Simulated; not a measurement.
# Sm2P4Cu2, LDA +U: a self-consistent calculation at fixed positions

Program: an electronic-structure code (development build), plane waves with its own PAW datasets. The cell matches entry 1536027 of the Crystallography Open Database, at 1.029 times its volume per atom.

## Input

Lengths are in Å, energies in eV and positions fractional. Keys for the starting density, mixing and convergence are left out.

```yaml
crystal:
  lattice:
    - [-1.93773929, 1.93773929, 9.80781768]
    - [1.93773929, -1.93773929, 9.80781768]
    - [1.93773929, 1.93773929, -9.80781768]
  atoms:
    - { symbol: Sm, position: [0.117, 0.117, 0.0] }
    - { symbol: Sm, position: [0.883, 0.883, 0.0] }
    - { symbol: P, position: [0.342, 0.342, 0.0] }
    - { symbol: P, position: [0.658, 0.658, 0.0] }
    - { symbol: Cu, position: [0.75, 0.25, 0.5] }
    - { symbol: Cu, position: [0.25, 0.75, 0.5] }
    - { symbol: P, position: [0.5, 0.0, 0.5] }
    - { symbol: P, position: [0.0, 0.5, 0.5] }
kpoints:
  mp_grid: { grid: [5, 5, 7], shift: [0.0, 0.0, 0.0] }
magnetization:
  spin_polarized: false
scf:
  occupations: { method: cold, width: 0.0513 }
hamiltonian:
  pseudopotentials: { kind: paw }
  xc: lda
  hubbard:
    projectors: all-electron-ortho-atomic
    sites:
      - { species: Cu, l: d, u_eff: 5.41 }
      - { species: Sm, l: f, u_eff: 5.33 }
basis:
  ecutwfc: 420
```

## Result

- Free energy: -32102.5376 eV per cell, -4012.8172 eV per atom (its zero depends on the PAW datasets)
- Energy extrapolated to zero smearing: -32102.5376 eV per cell
- Valence electrons: 90
- k-points at the start of the run: 88 (the crystal's symmetry wasn't imposed)
- Spin: not polarised

Electrons near each atom are the smooth valence density's integral over a sphere (radii in Å: Sm 1.40, P 1.39, Cu 1.40). The spheres may overlap, only waves up to 11 Å⁻¹ are summed, and the values aren't ionic charges.

| Atom | Electrons |
|---|---|
| Sm 1 | 13.81 |
| Sm 2 | 13.81 |
| P 3 | 4.50 |
| P 4 | 4.50 |
| Cu 5 | 18.50 |
| Cu 6 | 18.50 |
| P 7 | 4.28 |
| P 8 | 4.28 |

Eigenvalues of the Hubbard occupation matrices (for one spin):

- Sm 1 4f: 0.00 0.01 0.01 0.01 0.80 0.97 0.97
- Sm 2 4f: 0.00 0.01 0.01 0.01 0.80 0.97 0.97
- Cu 5 3d: 0.98 0.98 0.99 0.99 0.99
- Cu 6 3d: 0.98 0.98 0.99 0.99 0.99

Long-wave Fourier components of the smooth valence density, as its integral over the cell times exp(-iG·r), in electrons:

| h k l | d, Å | Re | Im |
|---|---|---|---|
| 1 1 -1 | 9.808 | -28.5 | 0.00 |
| 2 2 -2 | 4.904 | 12.0 | 0.00 |
| 1 0 -1 | 3.802 | 12.8 | 0.00 |
| 0 1 0 | 3.802 | 12.8 | 0.02 |
| 0 1 -1 | 3.802 | 12.8 | 0.00 |
| 1 0 0 | 3.802 | 12.8 | -0.02 |
| 2 1 -2 | 3.334 | -7.02 | 0.00 |
| 1 2 -2 | 3.334 | -7.02 | 0.00 |
| 1 2 -1 | 3.334 | -7.01 | 0.01 |
| 2 1 -1 | 3.334 | -7.01 | -0.01 |
| 3 3 -3 | 3.269 | -27.9 | 0.00 |
| 3 2 -3 | 2.757 | -14.4 | 0.00 |
| 3 2 -2 | 2.757 | -14.4 | 0.02 |
| 2 3 -3 | 2.757 | -14.4 | 0.00 |

A later search on this cell and these settings reached a lower state, so the state above isn't the ground state.
